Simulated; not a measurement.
# K3Br3, r2SCAN: a self-consistent calculation at fixed positions

Program: an electronic-structure code (development build), plane waves with its own PAW datasets. The cell is strained, with displaced atoms. It was generated, and needn't be a real material.

## Input

Lengths are in Å, energies in eV and positions fractional. Keys for the starting density, mixing and convergence are left out.

```yaml
crystal:
  lattice:
    - [2.369559, 4.037436, -0.018701]
    - [-4.681236, -0.03343, 0.056093]
    - [-0.154139, 0.029653, 12.55064]
  atoms:
    - { symbol: K, position: [0.98839, 0.96074, 0.43727] }
    - { symbol: K, position: [0.948488, 0.983783, 0.768278] }
    - { symbol: K, position: [0.002517, 0.008472, 0.085396] }
    - { symbol: Br, position: [0.642304, 0.263267, 0.606923] }
    - { symbol: Br, position: [0.709721, 0.297973, 0.936411] }
    - { symbol: Br, position: [0.643213, 0.313581, 0.262734] }
kpoints:
  mp_grid: { grid: [5, 5, 2], shift: [0.0, 0.5, 0.0] }
magnetization:
  spin_polarized: false
scf:
  occupations: { method: fermi_dirac }
  lower_state_search: "off"
hamiltonian:
  pseudopotentials: { kind: paw }
  xc: r2scan
basis:
  ecutwfc: 500
```

## Result

- Free energy: -13017.3792 eV per cell, -2169.5632 eV per atom (its zero depends on the PAW datasets)
- Energy extrapolated to zero smearing: -13017.3792 eV per cell
- Valence electrons: 48
- k-points at the start of the run: 26
- Spin: not polarised

Electrons near each atom are the smooth valence density's integral over a sphere (radii in Å: K 1.40, Br 1.40). The spheres may overlap, only waves up to 11 Å⁻¹ are summed, and the values aren't ionic charges.

| Atom | Electrons |
|---|---|
| K 1 | 7.80 |
| K 2 | 7.82 |
| K 3 | 7.82 |
| Br 4 | 6.11 |
| Br 5 | 6.13 |
| Br 6 | 6.10 |

Long-wave Fourier components of the smooth valence density, as its integral over the cell times exp(-iG·r), in electrons:

| h k l | d, Å | Re | Im |
|---|---|---|---|
| 0 0 1 | 12.548 | 0.83 | 0.90 |
| 0 0 2 | 6.274 | 1.13 | -0.16 |
| 0 0 3 | 4.183 | -0.01 | -5.18 |
| 1 -1 0 | 4.070 | 9.31 | -8.91 |
| 1 0 0 | 4.020 | 11.7 | 13.6 |
| 0 1 0 | 4.019 | 15.1 | -11.0 |
| 1 -1 -1 | 3.893 | 2.26 | 2.69 |
| 0 1 1 | 3.854 | -0.17 | -0.11 |
| 1 -1 1 | 3.851 | -3.02 | 1.04 |
| 1 0 1 | 3.834 | -0.55 | 1.51 |
| 1 0 -1 | 3.823 | 3.75 | -0.20 |
| 0 1 -1 | 3.802 | -0.38 | -3.24 |
| 1 -1 -2 | 3.444 | 0.18 | -0.84 |
| 0 1 2 | 3.421 | -0.20 | -0.18 |

This state isn't known to be the ground state.
